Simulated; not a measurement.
# LaPb3, PBE: a self-consistent calculation at fixed positions

Program: an electronic-structure code (development build), plane waves with its own PAW datasets. The cell is strained, with displaced atoms. It was generated, and needn't be a real material.

## Input

Lengths are in Å, energies in eV and positions fractional. Keys for the starting density, mixing and convergence are left out.

```yaml
crystal:
  lattice:
    - [5.06939, -0.013161, -0.005369]
    - [-0.013161, 5.081346, -0.013088]
    - [-0.005369, -0.013088, 5.054944]
  atoms:
    - { symbol: La, position: [0.032114, 0.9686, 0.983356] }
    - { symbol: Pb, position: [0.047949, 0.571312, 0.547994] }
    - { symbol: Pb, position: [0.559004, 0.941807, 0.512496] }
    - { symbol: Pb, position: [0.496261, 0.547154, 0.924302] }
kpoints:
  mp_grid: { grid: [4, 4, 4], shift: [0.5, 0.5, 0.5] }
magnetization:
  spin_polarized: false
scf:
  occupations: { method: fermi_dirac }
  lower_state_search: "off"
hamiltonian:
  pseudopotentials: { kind: paw }
  xc: pbe
basis:
  ecutwfc: 420
```

## Result

- Free energy: -41969.7220 eV per cell, -10492.4305 eV per atom (its zero depends on the PAW datasets)
- Energy extrapolated to zero smearing: -41969.6753 eV per cell
- Valence electrons: 53
- k-points at the start of the run: 32
- Spin: not polarised

Electrons near each atom are the smooth valence density's integral over a sphere (radii in Å: La 1.40, Pb 1.40). The spheres may overlap, only waves up to 11 Å⁻¹ are summed, and the values aren't ionic charges.

| Atom | Electrons |
|---|---|
| La 1 | 8.23 |
| Pb 2 | 12.14 |
| Pb 3 | 12.09 |
| Pb 4 | 12.11 |

Long-wave Fourier components of the smooth valence density, as its integral over the cell times exp(-iG·r), in electrons:

| h k l | d, Å | Re | Im |
|---|---|---|---|
| 0 1 0 | 5.081 | -2.96 | 13.3 |
| 1 0 0 | 5.069 | -3.50 | -1.01 |
| 0 0 1 | 5.055 | -4.37 | 9.87 |
| 1 -1 0 | 3.598 | -2.22 | 5.35 |
| 0 1 -1 | 3.593 | -0.41 | 1.58 |
| 1 0 -1 | 3.583 | -3.45 | -0.27 |
| 1 1 0 | 3.579 | -1.65 | 3.72 |
| 1 0 1 | 3.576 | -2.01 | -3.49 |
| 0 1 1 | 3.574 | -5.84 | -8.39 |
| 1 -1 1 | 2.934 | 21.0 | -2.33 |
| 1 -1 -1 | 2.928 | 22.7 | -4.27 |
| 1 1 -1 | 2.928 | 23.0 | -7.99 |
| 1 1 1 | 2.914 | 21.6 | -5.02 |
| 0 2 0 | 2.541 | 16.1 | -2.89 |

This state isn't known to be the ground state.
